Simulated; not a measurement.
# NaBi3, PBE with spin-orbit coupling: a self-consistent calculation at fixed positions

Program: an electronic-structure code (development build), plane waves with its own PAW datasets. The cell is a known structure type with other elements put in, at an estimated volume. It was generated, and needn't be a real material.

## Input

Lengths are in Å, energies in eV and positions fractional. Keys for the starting density, mixing and convergence are left out.

```yaml
crystal:
  lattice:
    - [4.92762, 0.0, 0.0]
    - [0.0, 4.92762, 0.0]
    - [0.0, 0.0, 4.92762]
  atoms:
    - { symbol: Na, position: [0.0, 0.0, 0.0] }
    - { symbol: Bi, position: [0.0, 0.5, 0.5] }
    - { symbol: Bi, position: [0.5, 0.0, 0.5] }
    - { symbol: Bi, position: [0.5, 0.5, 0.0] }
kpoints:
  mp_grid: { grid: [4, 4, 4], shift: [0.0, 0.0, 0.0] }
magnetization:
  noncollinear: true
  spin_orbit: true
scf:
  occupations: { method: fermi_dirac }
hamiltonian:
  pseudopotentials: { kind: paw_fr }
  xc: pbe
basis:
  ecutwfc: 420
```

## Result

- Free energy: -38802.1530 eV per cell, -9700.5383 eV per atom (its zero depends on the PAW datasets)
- Energy extrapolated to zero smearing: -38802.0903 eV per cell
- Valence electrons: 54
- k-points at the start of the run: 10
- Spin: spinor wavefunctions, with every site's spin moment under 0.01 μB

Electrons near each atom are the smooth valence density's integral over a sphere (radii in Å: Na 1.40, Bi 1.40). The spheres may overlap, only waves up to 11 Å⁻¹ are summed, and the values aren't ionic charges.

| Atom | Electrons |
|---|---|
| Na 1 | 8.23 |
| Bi 2 | 12.83 |
| Bi 3 | 12.83 |
| Bi 4 | 12.83 |

Long-wave Fourier components of the smooth valence density, as its integral over the cell times exp(-iG·r), in electrons:

| h k l | d, Å | Re | Im |
|---|---|---|---|
| 0 0 1 | 4.928 | -3.75 | 0.00 |
| 0 1 0 | 4.928 | -3.75 | 0.00 |
| 1 0 0 | 4.928 | -3.75 | 0.00 |
| 0 1 1 | 3.484 | -2.20 | 0.00 |
| 0 1 -1 | 3.484 | -2.20 | 0.00 |
| 1 0 1 | 3.484 | -2.20 | 0.00 |
| 1 0 -1 | 3.484 | -2.20 | 0.00 |
| 1 1 0 | 3.484 | -2.20 | 0.00 |
| 1 -1 0 | 3.484 | -2.20 | 0.00 |
| 1 1 1 | 2.845 | 28.8 | 0.00 |
| 1 1 -1 | 2.845 | 28.8 | 0.00 |
| 1 -1 1 | 2.845 | 28.8 | 0.00 |
| 1 -1 -1 | 2.845 | 28.8 | 0.00 |
| 0 0 2 | 2.464 | 24.5 | 0.00 |

This state isn't known to be the ground state.
